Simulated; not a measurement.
# Ba4Au4, PBE: a self-consistent calculation at fixed positions

Program: an electronic-structure code (development build), plane waves with its own PAW datasets. The cell matches entry 1510584 of the Crystallography Open Database, at 1.049 times its volume per atom.

## Input

Lengths are in Å, energies in eV and positions fractional. Keys for the starting density, mixing and convergence are left out.

```yaml
crystal:
  lattice:
    - [8.465301, 0.0, 0.0]
    - [0.0, 5.010389, 0.0]
    - [0.0, 0.0, 6.495856]
  atoms:
    - { symbol: Ba, position: [0.18376, 0.25, 0.63762] }
    - { symbol: Ba, position: [0.31624, 0.75, 0.13762] }
    - { symbol: Ba, position: [0.68376, 0.25, 0.86238] }
    - { symbol: Ba, position: [0.81624, 0.75, 0.36238] }
    - { symbol: Au, position: [0.03735, 0.25, 0.13383] }
    - { symbol: Au, position: [0.46265, 0.75, 0.63383] }
    - { symbol: Au, position: [0.53735, 0.25, 0.36617] }
    - { symbol: Au, position: [0.96265, 0.75, 0.86617] }
kpoints:
  mp_grid: { grid: [2, 4, 3], shift: [0.0, 0.5, 0.5] }
magnetization:
  spin_polarized: false
scf:
  occupations: { method: fermi_dirac }
  lower_state_search: "off"
hamiltonian:
  pseudopotentials: { kind: paw }
  xc: pbe
basis:
  ecutwfc: 420
```

## Result

- Free energy: -76401.4979 eV per cell, -9550.1872 eV per atom (its zero depends on the PAW datasets)
- Energy extrapolated to zero smearing: -76401.4184 eV per cell
- Valence electrons: 116
- k-points at the start of the run: 8
- Spin: not polarised

Electrons near each atom are the smooth valence density's integral over a sphere (radii in Å: Ba 1.40, Au 1.40). The spheres may overlap, only waves up to 11 Å⁻¹ are summed, and the values aren't ionic charges.

| Atom | Electrons |
|---|---|
| Ba 1 | 7.35 |
| Ba 2 | 7.35 |
| Ba 3 | 7.35 |
| Ba 4 | 7.35 |
| Au 5 | 17.78 |
| Au 6 | 17.78 |
| Au 7 | 17.78 |
| Au 8 | 17.78 |

Long-wave Fourier components of the smooth valence density, as its integral over the cell times exp(-iG·r), in electrons:

| h k l | d, Å | Re | Im |
|---|---|---|---|
| 1 0 1 | 5.153 | 34.8 | 0.00 |
| 1 0 -1 | 5.153 | 34.8 | 0.00 |
| 2 0 0 | 4.233 | 38.1 | 0.00 |
| 0 1 1 | 3.967 | -27.3 | 0.00 |
| 0 1 -1 | 3.967 | 27.3 | 0.00 |
| 1 1 1 | 3.592 | 2.40 | 0.00 |
| 1 1 -1 | 3.592 | 2.40 | 0.00 |
| 1 -1 1 | 3.592 | -2.40 | 0.00 |
| 1 -1 -1 | 3.592 | -2.40 | 0.00 |
| 2 0 1 | 3.546 | -8.07 | 0.00 |
| 2 0 -1 | 3.546 | 8.07 | 0.00 |
| 0 0 2 | 3.248 | -8.32 | 0.00 |
| 2 1 0 | 3.233 | -34.1 | 0.00 |
| 2 -1 0 | 3.233 | 34.1 | 0.00 |

This state isn't known to be the ground state.
